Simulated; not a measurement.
# OsWO6Sr2, PBE: a self-consistent calculation at fixed positions

Program: an electronic-structure code (development build), plane waves with its own PAW datasets. The cell is a known structure type with other elements put in, then strained and with its atoms displaced. It was generated, and needn't be a real material.

## Input

Lengths are in Å, energies in eV and positions fractional. Keys for the starting density, mixing and convergence are left out.

```yaml
crystal:
  lattice:
    - [0.027267, 4.07881, 4.034188]
    - [4.081625, 0.039742, 4.021714]
    - [4.112034, 4.096745, 0.009333]
  atoms:
    - { symbol: Os, position: [0.475184, 0.515137, 0.510494] }
    - { symbol: W, position: [0.995617, 0.012532, 0.995251] }
    - { symbol: O, position: [0.736868, 0.280071, 0.288661] }
    - { symbol: O, position: [0.264228, 0.734332, 0.289056] }
    - { symbol: O, position: [0.268133, 0.707674, 0.733653] }
    - { symbol: O, position: [0.696405, 0.292783, 0.753858] }
    - { symbol: O, position: [0.245684, 0.269899, 0.739746] }
    - { symbol: O, position: [0.704474, 0.734459, 0.287937] }
    - { symbol: Sr, position: [0.248005, 0.233587, 0.255987] }
    - { symbol: Sr, position: [0.757907, 0.737152, 0.726546] }
kpoints:
  mp_grid: { grid: [4, 4, 4], shift: [0.0, 0.0, 0.5] }
magnetization:
  spin_polarized: false
scf:
  occupations: { method: fermi_dirac }
  lower_state_search: "off"
hamiltonian:
  pseudopotentials: { kind: paw }
  xc: pbe
basis:
  ecutwfc: 420
```

## Result

- Free energy: -32262.7807 eV per cell, -3226.2781 eV per atom (its zero depends on the PAW datasets)
- Energy extrapolated to zero smearing: -32262.6957 eV per cell
- Valence electrons: 86
- k-points at the start of the run: 32
- Spin: not polarised

Electrons near each atom are the smooth valence density's integral over a sphere (radii in Å: Os 1.40, W 1.40, O 0.95, Sr 1.40). The spheres may overlap, only waves up to 11 Å⁻¹ are summed, and the values aren't ionic charges.

| Atom | Electrons |
|---|---|
| Os 1 | 17.22 |
| W 2 | 12.21 |
| O 3 | 5.74 |
| O 4 | 5.84 |
| O 5 | 5.91 |
| O 6 | 5.76 |
| O 7 | 5.77 |
| O 8 | 5.80 |
| Sr 9 | 8.01 |
| Sr 10 | 8.02 |

Long-wave Fourier components of the smooth valence density, as its integral over the cell times exp(-iG·r), in electrons:

| h k l | d, Å | Re | Im |
|---|---|---|---|
| 1 1 1 | 4.715 | -6.82 | 0.18 |
| 0 0 1 | 4.700 | -7.73 | 1.46 |
| 1 0 0 | 4.673 | -5.95 | -2.01 |
| 0 1 0 | 4.654 | -7.23 | 0.39 |
| 0 1 1 | 4.083 | 19.3 | -7.12 |
| 1 0 1 | 4.068 | 19.1 | 1.04 |
| 1 1 0 | 4.023 | 19.0 | -1.52 |
| 1 1 2 | 2.902 | 16.9 | 3.71 |
| 2 1 1 | 2.868 | 16.0 | -0.30 |
| 1 0 -1 | 2.867 | 15.7 | 0.92 |
| 1 2 1 | 2.865 | 16.3 | -1.48 |
| 1 -1 0 | 2.861 | 16.1 | 2.11 |
| 0 1 -1 | 2.853 | 15.8 | -0.77 |
| 1 2 2 | 2.468 | 1.81 | 0.33 |

This state isn't known to be the ground state.
